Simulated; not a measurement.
# Cl6Na2Pt, r2SCAN: a self-consistent calculation at fixed positions

Program: an electronic-structure code (development build), plane waves with its own PAW datasets. The cell is a known structure type with other elements put in, at an estimated volume. It was generated, and needn't be a real material.

## Input

Lengths are in Å, energies in eV and positions fractional. Keys for the starting density, mixing and convergence are left out.

```yaml
crystal:
  lattice:
    - [0.0, 4.636122, 4.636122]
    - [4.636122, 0.0, 4.636122]
    - [4.636122, 4.636122, 0.0]
  atoms:
    - { symbol: Cl, position: [0.76037, 0.23963, 0.23963] }
    - { symbol: Cl, position: [0.23963, 0.76037, 0.23963] }
    - { symbol: Cl, position: [0.23963, 0.76037, 0.76037] }
    - { symbol: Cl, position: [0.76037, 0.23963, 0.76037] }
    - { symbol: Cl, position: [0.23963, 0.23963, 0.76037] }
    - { symbol: Cl, position: [0.76037, 0.76037, 0.23963] }
    - { symbol: Na, position: [0.25, 0.25, 0.25] }
    - { symbol: Na, position: [0.75, 0.75, 0.75] }
    - { symbol: Pt, position: [0.0, 0.0, 0.0] }
kpoints:
  mp_grid: { grid: [4, 4, 4], shift: [0.0, 0.0, 0.0] }
magnetization:
  spin_polarized: false
scf:
  occupations: { method: fermi_dirac, width: 0.0472 }
  lower_state_search: "off"
hamiltonian:
  pseudopotentials: { kind: paw }
  xc: r2scan
basis:
  ecutwfc: 500
```

## Result

- Free energy: -22025.8531 eV per cell, -2447.3170 eV per atom (its zero depends on the PAW datasets)
- Energy extrapolated to zero smearing: -22025.8531 eV per cell
- Valence electrons: 78
- k-points at the start of the run: 8
- Spin: not polarised

Electrons near each atom are the smooth valence density's integral over a sphere (radii in Å: Cl 1.28, Na 1.40, Pt 1.40). The spheres may overlap, only waves up to 11 Å⁻¹ are summed, and the values aren't ionic charges.

| Atom | Electrons |
|---|---|
| Cl 1 | 6.35 |
| Cl 2 | 6.35 |
| Cl 3 | 6.35 |
| Cl 4 | 6.35 |
| Cl 5 | 6.35 |
| Cl 6 | 6.35 |
| Na 7 | 8.08 |
| Na 8 | 8.08 |
| Pt 9 | 17.70 |

Long-wave Fourier components of the smooth valence density, as its integral over the cell times exp(-iG·r), in electrons:

| h k l | d, Å | Re | Im |
|---|---|---|---|
| 0 0 1 | 5.353 | 17.2 | 0.00 |
| 0 1 0 | 5.353 | 17.2 | 0.00 |
| 1 0 0 | 5.353 | 17.2 | 0.00 |
| 1 1 1 | 5.353 | 17.2 | 0.00 |
| 0 1 1 | 4.636 | 9.54 | 0.00 |
| 1 0 1 | 4.636 | 9.54 | 0.00 |
| 1 1 0 | 4.636 | 9.54 | 0.00 |
| 1 2 1 | 3.278 | 17.3 | 0.00 |
| 2 1 1 | 3.278 | 17.3 | 0.00 |
| 0 1 -1 | 3.278 | 17.3 | 0.00 |
| 1 0 -1 | 3.278 | 17.3 | 0.00 |
| 1 1 2 | 3.278 | 17.3 | 0.00 |
| 1 -1 0 | 3.278 | 17.3 | 0.00 |
| 0 1 2 | 2.796 | 9.66 | 0.00 |

This state isn't known to be the ground state.
